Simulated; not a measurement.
# Y2F8Gd2, PBE: a self-consistent calculation at fixed positions

Program: an electronic-structure code (development build), plane waves with its own PAW datasets. The cell is a slab in vacuum. It was generated, and needn't be a real material.

## Input

Lengths are in Å, energies in eV and positions fractional. Keys for the starting density, mixing and convergence are left out.

```yaml
crystal:
  lattice:
    - [5.57061, 0.0, 0.0]
    - [-0.025821, -5.525536, 0.0]
    - [0.0, 0.0, 14.958854]
  atoms:
    - { symbol: "Y", position: [0.254485, 0.501845, 0.097999] }
    - { symbol: "Y", position: [0.279643, 0.993961, 0.287057] }
    - { symbol: F, position: [0.979676, 0.182863, 0.227094] }
    - { symbol: F, position: [0.086906, 0.209136, 0.03936] }
    - { symbol: F, position: [0.540374, 0.818696, 0.22005] }
    - { symbol: F, position: [0.441929, 0.791682, 0.033308] }
    - { symbol: F, position: [0.535049, 0.350214, 0.155878] }
    - { symbol: F, position: [0.419696, 0.289562, 0.343662] }
    - { symbol: F, position: [0.976903, 0.657644, 0.150378] }
    - { symbol: F, position: [0.094415, 0.724936, 0.344231] }
    - { symbol: Gd, position: [0.762659, 0.992144, 0.094864] }
    - { symbol: Gd, position: [0.777024, 0.492827, 0.282567] }
kpoints:
  mp_grid: { grid: [3, 3, 1], shift: [0.5, 0.0, 0.0] }
magnetization:
  spin_polarized: false
scf:
  occupations: { method: fermi_dirac }
  lower_state_search: "off"
hamiltonian:
  pseudopotentials: { kind: paw }
  xc: pbe
basis:
  ecutwfc: 420
```

## Result

- Free energy: -32830.6106 eV per cell, -2735.8842 eV per atom (its zero depends on the PAW datasets)
- Energy extrapolated to zero smearing: -32829.6677 eV per cell
- Valence electrons: 114
- k-points at the start of the run: 5
- Spin: not polarised

Electrons near each atom are the smooth valence density's integral over a sphere (radii in Å: Y 1.40, F 0.96, Gd 1.40). The spheres may overlap, only waves up to 11 Å⁻¹ are summed, and the values aren't ionic charges.

| Atom | Electrons |
|---|---|
| Y 1 | 9.46 |
| Y 2 | 9.39 |
| F 3 | 6.76 |
| F 4 | 6.74 |
| F 5 | 6.78 |
| F 6 | 6.72 |
| F 7 | 6.78 |
| F 8 | 6.74 |
| F 9 | 6.81 |
| F 10 | 6.75 |
| Gd 11 | 15.95 |
| Gd 12 | 15.97 |

Long-wave Fourier components of the smooth valence density, as its integral over the cell times exp(-iG·r), in electrons:

| h k l | d, Å | Re | Im |
|---|---|---|---|
| 0 0 1 | 14.959 | 33.1 | -82.9 |
| 0 0 2 | 7.479 | -24.4 | -23.6 |
| 1 0 0 | 5.571 | 1.26 | 4.97 |
| 0 1 0 | 5.526 | -1.26 | 0.80 |
| 1 0 1 | 5.220 | 7.33 | 2.83 |
| 1 0 -1 | 5.220 | -6.87 | 5.66 |
| 0 1 1 | 5.183 | 7.85 | 6.21 |
| 0 1 -1 | 5.183 | 7.95 | -3.85 |
| 0 0 3 | 4.986 | 12.1 | -6.48 |
| 1 0 2 | 4.468 | 9.13 | -9.57 |
| 1 0 -2 | 4.468 | -11.2 | -8.08 |
| 0 1 2 | 4.444 | 10.9 | -5.32 |
| 0 1 -2 | 4.444 | 8.98 | 7.90 |
| 1 -1 0 | 3.932 | -1.10 | 1.38 |

This state isn't known to be the ground state.
